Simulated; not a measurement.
# Sn2ZnNa6, r2SCAN: a self-consistent calculation at fixed positions

Program: an electronic-structure code (development build), plane waves with its own PAW datasets. The cell is a slab in vacuum. It was generated, and needn't be a real material.

## Input

Lengths are in Å, energies in eV and positions fractional. Keys for the starting density, mixing and convergence are left out.

```yaml
crystal:
  lattice:
    - [5.74378, 0.0, 0.0]
    - [-1.51123, -10.757301, 0.0]
    - [0.0, 0.0, 15.820184]
  atoms:
    - { symbol: Sn, position: [0.393735, 0.680554, 0.068766] }
    - { symbol: Sn, position: [0.75508, 0.235111, 0.011257] }
    - { symbol: Zn, position: [0.261835, 0.838389, 0.174667] }
    - { symbol: Na, position: [0.307386, 0.530456, 0.243011] }
    - { symbol: Na, position: [0.230502, 0.191333, 0.113097] }
    - { symbol: Na, position: [0.759132, 0.97885, 0.110712] }
    - { symbol: Na, position: [0.780078, 0.724195, 0.22996] }
    - { symbol: Na, position: [0.73437, 0.205723, 0.236588] }
    - { symbol: Na, position: [0.842297, 0.495226, 0.111779] }
kpoints:
  mp_grid: { grid: [3, 2, 1], shift: [0.0, 0.5, 0.0] }
magnetization:
  spin_polarized: false
scf:
  occupations: { method: gaussian, width: 0.1965 }
  lower_state_search: "off"
hamiltonian:
  pseudopotentials: { kind: paw }
  xc: r2scan
basis:
  ecutwfc: 500
```

## Result

- Free energy: -24330.7975 eV per cell, -2703.4219 eV per atom (its zero depends on the PAW datasets)
- Energy extrapolated to zero smearing: -24330.7152 eV per cell
- Valence electrons: 94
- k-points at the start of the run: 3
- Spin: not polarised

Electrons near each atom are the smooth valence density's integral over a sphere (radii in Å: Sn 1.40, Zn 1.40, Na 1.40). The spheres may overlap, only waves up to 11 Å⁻¹ are summed, and the values aren't ionic charges.

| Atom | Electrons |
|---|---|
| Sn 1 | 12.13 |
| Sn 2 | 12.06 |
| Zn 3 | 11.02 |
| Na 4 | 8.21 |
| Na 5 | 8.21 |
| Na 6 | 8.23 |
| Na 7 | 8.22 |
| Na 8 | 8.19 |
| Na 9 | 8.21 |

Long-wave Fourier components of the smooth valence density, as its integral over the cell times exp(-iG·r), in electrons:

| h k l | d, Å | Re | Im |
|---|---|---|---|
| 0 0 1 | 15.820 | 54.2 | -60.6 |
| 0 1 0 | 10.757 | -2.69 | 3.37 |
| 0 1 1 | 8.896 | 10.8 | -0.48 |
| 0 1 -1 | 8.896 | -9.07 | -5.02 |
| 0 0 2 | 7.910 | -6.24 | -50.1 |
| 0 1 2 | 6.373 | 10.3 | -15.9 |
| 0 1 -2 | 6.373 | -6.41 | -9.99 |
| 1 0 0 | 5.688 | -5.97 | 8.72 |
| 0 2 0 | 5.379 | -20.7 | -13.8 |
| 1 0 1 | 5.353 | -3.16 | 9.55 |
| 1 0 -1 | 5.353 | -4.60 | 3.87 |
| 1 -1 0 | 5.345 | -17.9 | 13.5 |
| 0 0 3 | 5.273 | -14.5 | -9.47 |
| 0 2 1 | 5.092 | -20.4 | 0.02 |

This state isn't known to be the ground state.
